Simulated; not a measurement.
# RhB2, a composed functional: a self-consistent calculation at fixed positions

Program: an electronic-structure code (development build), plane waves with its own PAW datasets. The cell is a known structure type with other elements put in, at an estimated volume. It was generated, and needn't be a real material.

## Input

Lengths are in Å, energies in eV and positions fractional. Keys for the starting density, mixing and convergence are left out.

```yaml
crystal:
  lattice:
    - [2.96112286, 0.0, 0.0]
    - [-1.48056143, 2.56440865, 0.0]
    - [0.0, 0.0, 3.38153528]
  atoms:
    - { symbol: Rh, position: [0.0, 0.0, 0.0] }
    - { symbol: B, position: [0.3333, 0.6667, 0.5] }
    - { symbol: B, position: [0.6666, 0.3333, 0.5] }
kpoints:
  mp_grid: { grid: [7, 7, 5], shift: [0.0, 0.0, 0.0] }
magnetization:
  spin_polarized: false
scf:
  occupations: { method: fermi_dirac, width: 0.0437 }
  lower_state_search: "off"
hamiltonian:
  pseudopotentials: { kind: paw }
  xc:
    exchange: { pbe: { weight: 1.0, kappa: 0.972, mu: 0.1615 } }
    correlation: lda
basis:
  ecutwfc: 420
```

## Result

- Free energy: -6726.1226 eV per cell, -2242.0409 eV per atom (its zero depends on the PAW datasets)
- Energy extrapolated to zero smearing: -6726.1195 eV per cell
- Valence electrons: 23
- k-points at the start of the run: 48
- Spin: not polarised

Electrons near each atom are the smooth valence density's integral over a sphere (radii in Å: Rh 1.40, B 1.15). The spheres may overlap, only waves up to 11 Å⁻¹ are summed, and the values aren't ionic charges.

| Atom | Electrons |
|---|---|
| Rh 1 | 16.53 |
| B 2 | 3.45 |
| B 3 | 3.45 |

Long-wave Fourier components of the smooth valence density, as its integral over the cell times exp(-iG·r), in electrons:

| h k l | d, Å | Re | Im |
|---|---|---|---|
| 0 0 1 | 3.381 | 8.41 | 0.00 |
| 0 1 0 | 2.564 | 8.18 | 0.00 |
| 1 0 0 | 2.564 | 8.18 | 0.00 |
| 1 -1 0 | 2.564 | 8.18 | 0.00 |
| 0 1 1 | 2.043 | 7.51 | 0.00 |
| 0 1 -1 | 2.043 | 7.51 | 0.00 |
| 1 0 1 | 2.043 | 7.51 | 0.00 |
| 1 0 -1 | 2.043 | 7.51 | 0.00 |
| 1 -1 1 | 2.043 | 7.51 | 0.00 |
| 1 -1 -1 | 2.043 | 7.51 | 0.00 |
| 0 0 2 | 1.691 | 5.68 | 0.00 |
| 1 1 0 | 1.481 | 3.69 | 0.00 |
| 1 -2 0 | 1.481 | 3.69 | 0.00 |
| 2 -1 0 | 1.481 | 3.69 | 0.00 |

This state isn't known to be the ground state.
